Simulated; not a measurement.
# Sn4Sb2, PBE: a self-consistent calculation at fixed positions

Program: an electronic-structure code (development build), plane waves with its own PAW datasets. The cell is a known structure type with other elements put in, then strained and with its atoms displaced. It was generated, and needn't be a real material.

## Input

Lengths are in Å, energies in eV and positions fractional. Keys for the starting density, mixing and convergence are left out.

```yaml
crystal:
  lattice:
    - [-2.432315, 3.990747, 3.995966]
    - [4.862504, 0.004768, -0.006059]
    - [2.440145, 3.998216, -3.998664]
  atoms:
    - { symbol: Sn, position: [0.202679, 0.13382, 0.924799] }
    - { symbol: Sn, position: [0.601561, 0.174551, 0.249744] }
    - { symbol: Sn, position: [0.788782, 0.834502, 0.084465] }
    - { symbol: Sn, position: [0.359877, 0.849553, 0.730506] }
    - { symbol: Sb, position: [0.792309, 0.51266, 0.72101] }
    - { symbol: Sb, position: [0.161355, 0.45533, 0.279386] }
kpoints:
  mp_grid: { grid: [3, 4, 3], shift: [0.0, 0.0, 0.0] }
magnetization:
  spin_polarized: false
scf:
  occupations: { method: fermi_dirac }
  lower_state_search: "off"
hamiltonian:
  pseudopotentials: { kind: paw }
  xc: pbe
basis:
  ecutwfc: 420
```

## Result

- Free energy: -37062.8882 eV per cell, -6177.1480 eV per atom (its zero depends on the PAW datasets)
- Energy extrapolated to zero smearing: -37062.8173 eV per cell
- Valence electrons: 86
- k-points at the start of the run: 19
- Spin: not polarised

Electrons near each atom are the smooth valence density's integral over a sphere (radii in Å: Sn 1.40, Sb 1.40). The spheres may overlap, only waves up to 11 Å⁻¹ are summed, and the values aren't ionic charges.

| Atom | Electrons |
|---|---|
| Sn 1 | 12.48 |
| Sn 2 | 12.30 |
| Sn 3 | 12.44 |
| Sn 4 | 12.28 |
| Sb 5 | 12.99 |
| Sb 6 | 12.99 |

Long-wave Fourier components of the smooth valence density, as its integral over the cell times exp(-iG·r), in electrons:

| h k l | d, Å | Re | Im |
|---|---|---|---|
| 0 0 1 | 5.651 | 14.4 | -0.67 |
| 1 0 0 | 5.647 | -0.61 | -0.42 |
| 1 -1 -1 | 4.158 | -0.49 | -0.66 |
| 0 1 1 | 4.157 | 0.51 | 1.55 |
| 1 -1 0 | 4.150 | -5.31 | -5.46 |
| 0 1 0 | 4.149 | 1.00 | -1.78 |
| 1 0 1 | 3.994 | 7.49 | -0.40 |
| 1 0 -1 | 3.994 | 0.33 | 1.59 |
| 1 -1 -2 | 2.884 | 27.4 | 1.48 |
| 0 1 2 | 2.884 | 25.8 | 1.99 |
| 2 -1 -1 | 2.880 | -14.6 | -0.55 |
| 1 1 1 | 2.880 | 27.6 | 5.16 |
| 2 -1 0 | 2.878 | 25.0 | 6.95 |
| 1 1 0 | 2.877 | -15.6 | -3.40 |

This state isn't known to be the ground state.
